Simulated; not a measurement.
# Ti4Cd4, a composed functional: a self-consistent calculation at fixed positions

Program: an electronic-structure code (development build), plane waves with its own PAW datasets. The cell is disordered. It was generated, and needn't be a real material.

## Input

Lengths are in Å, energies in eV and positions fractional. Keys for the starting density, mixing and convergence are left out.

```yaml
crystal:
  lattice:
    - [5.831324, -1.158693, -0.407092]
    - [1.10473, 4.97368, -0.642006]
    - [0.997973, 1.541714, 5.289501]
  atoms:
    - { symbol: Ti, position: [0.441788, 0.345638, 0.813859] }
    - { symbol: Ti, position: [0.24057, 0.891953, 0.128413] }
    - { symbol: Ti, position: [0.332369, 0.888516, 0.622209] }
    - { symbol: Ti, position: [0.944095, 0.478989, 0.010188] }
    - { symbol: Cd, position: [0.798561, 0.986306, 0.780075] }
    - { symbol: Cd, position: [0.792461, 0.986579, 0.268077] }
    - { symbol: Cd, position: [0.020123, 0.540009, 0.504758] }
    - { symbol: Cd, position: [0.523175, 0.445569, 0.273202] }
kpoints:
  mp_grid: { grid: [3, 4, 4], shift: [0.5, 0.5, 0.0] }
magnetization:
  spin_polarized: false
scf:
  occupations: { method: fermi_dirac }
  lower_state_search: "off"
hamiltonian:
  pseudopotentials: { kind: paw }
  xc: { exchange: rpw86, correlation: pbe }
basis:
  ecutwfc: 420
```

## Result

- Free energy: -43285.9297 eV per cell, -5410.7412 eV per atom (its zero depends on the PAW datasets)
- Energy extrapolated to zero smearing: -43285.7299 eV per cell
- Valence electrons: 128
- k-points at the start of the run: 24
- Spin: not polarised

Electrons near each atom are the smooth valence density's integral over a sphere (radii in Å: Ti 1.40, Cd 1.40). The spheres may overlap, only waves up to 11 Å⁻¹ are summed, and the values aren't ionic charges.

| Atom | Electrons |
|---|---|
| Ti 1 | 10.74 |
| Ti 2 | 10.77 |
| Ti 3 | 10.72 |
| Ti 4 | 10.71 |
| Cd 5 | 18.87 |
| Cd 6 | 18.92 |
| Cd 7 | 18.90 |
| Cd 8 | 18.88 |

Long-wave Fourier components of the smooth valence density, as its integral over the cell times exp(-iG·r), in electrons:

| h k l | d, Å | Re | Im |
|---|---|---|---|
| 1 0 0 | 5.949 | 5.68 | 15.0 |
| 0 0 1 | 5.493 | -4.94 | -8.58 |
| 0 1 0 | 5.044 | 1.25 | 4.54 |
| 1 0 1 | 4.144 | 0.41 | 8.87 |
| 0 1 1 | 4.115 | 9.27 | 2.48 |
| 1 0 -1 | 3.936 | -9.09 | -1.01 |
| 1 1 0 | 3.887 | 8.78 | 28.8 |
| 1 -1 0 | 3.808 | -4.86 | 2.93 |
| 1 1 1 | 3.475 | 4.86 | -18.9 |
| 0 1 -1 | 3.413 | 6.40 | -15.8 |
| 1 -1 -1 | 3.300 | 14.8 | 5.73 |
| 1 -1 1 | 2.984 | 4.64 | -9.52 |
| 2 0 0 | 2.974 | 3.25 | 22.0 |
| 1 1 -1 | 2.938 | 10.3 | 9.98 |

This state isn't known to be the ground state.
